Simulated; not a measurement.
# Rh4Tb2, PBE: a self-consistent calculation at fixed positions

Program: an electronic-structure code (development build), plane waves with its own PAW datasets. The cell matches entry 1537881 of the Crystallography Open Database, at 1.020 times its volume per atom.

## Input

Lengths are in Å, energies in eV and positions fractional. Keys for the starting density, mixing and convergence are left out.

```yaml
crystal:
  lattice:
    - [0.0, 3.769704, 3.769704]
    - [3.769704, 0.0, 3.769704]
    - [3.769704, 3.769704, 0.0]
  atoms:
    - { symbol: Rh, position: [0.625, 0.625, 0.625] }
    - { symbol: Rh, position: [0.125, 0.625, 0.625] }
    - { symbol: Rh, position: [0.625, 0.625, 0.125] }
    - { symbol: Rh, position: [0.625, 0.125, 0.625] }
    - { symbol: Tb, position: [0.0, 0.0, 0.0] }
    - { symbol: Tb, position: [0.25, 0.25, 0.25] }
kpoints:
  mp_grid: { grid: [4, 4, 4], shift: [0.0, 0.0, 0.0] }
magnetization:
  spin_polarized: false
scf:
  occupations: { method: fermi_dirac }
  lower_state_search: "off"
hamiltonian:
  pseudopotentials: { kind: paw }
  xc: pbe
basis:
  ecutwfc: 420
```

## Result

- Free energy: -45492.8286 eV per cell, -7582.1381 eV per atom (its zero depends on the PAW datasets)
- Energy extrapolated to zero smearing: -45492.0030 eV per cell
- Valence electrons: 106
- k-points at the start of the run: 8
- Spin: not polarised

Electrons near each atom are the smooth valence density's integral over a sphere (radii in Å: Rh 1.40, Tb 1.40). The spheres may overlap, only waves up to 11 Å⁻¹ are summed, and the values aren't ionic charges.

| Atom | Electrons |
|---|---|
| Rh 1 | 16.37 |
| Rh 2 | 16.37 |
| Rh 3 | 16.37 |
| Rh 4 | 16.37 |
| Tb 5 | 16.96 |
| Tb 6 | 16.96 |

Long-wave Fourier components of the smooth valence density, as its integral over the cell times exp(-iG·r), in electrons:

| h k l | d, Å | Re | Im |
|---|---|---|---|
| 0 0 1 | 4.353 | -4.52 | 4.52 |
| 0 1 0 | 4.353 | -4.52 | 4.52 |
| 1 0 0 | 4.353 | -4.52 | 4.52 |
| 1 1 1 | 4.353 | -4.52 | -4.52 |
| 1 2 1 | 2.666 | 21.0 | 0.00 |
| 2 1 1 | 2.666 | 21.0 | 0.00 |
| 0 1 -1 | 2.666 | 21.0 | 0.00 |
| 1 0 -1 | 2.666 | 21.0 | 0.00 |
| 1 1 2 | 2.666 | 21.0 | 0.00 |
| 1 -1 0 | 2.666 | 21.0 | 0.00 |
| 0 1 2 | 2.273 | 20.3 | 20.3 |
| 0 2 1 | 2.273 | 20.3 | 20.3 |
| 1 0 2 | 2.273 | 20.3 | 20.3 |
| 1 1 -1 | 2.273 | 20.3 | -20.3 |

This state isn't known to be the ground state.
